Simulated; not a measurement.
# Zr2Ni4, r2SCAN: a self-consistent calculation at fixed positions

Program: an electronic-structure code (development build), plane waves with its own PAW datasets. The cell is a known structure type with other elements put in, then strained and with its atoms displaced. It was generated, and needn't be a real material.

## Input

Lengths are in Å, energies in eV and positions fractional. Keys for the starting density, mixing and convergence are left out.

```yaml
crystal:
  lattice:
    - [-0.000125, 3.373768, 3.373453]
    - [3.374733, 0.001046, 3.372282]
    - [3.376433, 3.374298, -0.000655]
  atoms:
    - { symbol: Zr, position: [0.036508, 0.010875, 0.988902] }
    - { symbol: Zr, position: [0.249789, 0.242789, 0.286278] }
    - { symbol: Ni, position: [0.665929, 0.593907, 0.571949] }
    - { symbol: Ni, position: [0.099468, 0.599149, 0.69053] }
    - { symbol: Ni, position: [0.629717, 0.583615, 0.150677] }
    - { symbol: Ni, position: [0.650952, 0.134425, 0.601335] }
kpoints:
  mp_grid: { grid: [5, 5, 5], shift: [0.0, 0.0, 0.0] }
magnetization:
  spin_polarized: false
scf:
  occupations: { method: fermi_dirac }
  lower_state_search: "off"
hamiltonian:
  pseudopotentials: { kind: paw }
  xc: r2scan
basis:
  ecutwfc: 500
```

## Result

- Free energy: -31772.0941 eV per cell, -5295.3490 eV per atom (its zero depends on the PAW datasets)
- Energy extrapolated to zero smearing: -31772.0163 eV per cell
- Valence electrons: 96
- k-points at the start of the run: 63
- Spin: not polarised

Electrons near each atom are the smooth valence density's integral over a sphere (radii in Å: Zr 1.40, Ni 1.38). The spheres may overlap, only waves up to 11 Å⁻¹ are summed, and the values aren't ionic charges.

| Atom | Electrons |
|---|---|
| Zr 1 | 10.30 |
| Zr 2 | 10.37 |
| Ni 3 | 18.41 |
| Ni 4 | 18.26 |
| Ni 5 | 18.45 |
| Ni 6 | 18.41 |

Long-wave Fourier components of the smooth valence density, as its integral over the cell times exp(-iG·r), in electrons:

| h k l | d, Å | Re | Im |
|---|---|---|---|
| 0 0 1 | 3.897 | -16.6 | 10.5 |
| 1 0 0 | 3.896 | -7.06 | 18.2 |
| 1 1 1 | 3.896 | -16.7 | -12.1 |
| 0 1 0 | 3.895 | -20.0 | 5.34 |
| 0 1 1 | 3.376 | 1.10 | 3.52 |
| 1 0 1 | 3.373 | 7.30 | -0.24 |
| 1 1 0 | 3.373 | 0.69 | -2.98 |
| 1 1 2 | 2.387 | 8.81 | -13.0 |
| 1 0 -1 | 2.387 | 7.64 | -18.7 |
| 1 -1 0 | 2.386 | 6.87 | -8.22 |
| 2 1 1 | 2.385 | 7.75 | -5.98 |
| 1 2 1 | 2.385 | 9.03 | -0.90 |
| 0 1 -1 | 2.385 | 7.62 | 3.00 |
| 0 1 2 | 2.036 | 16.7 | 13.1 |

This state isn't known to be the ground state.
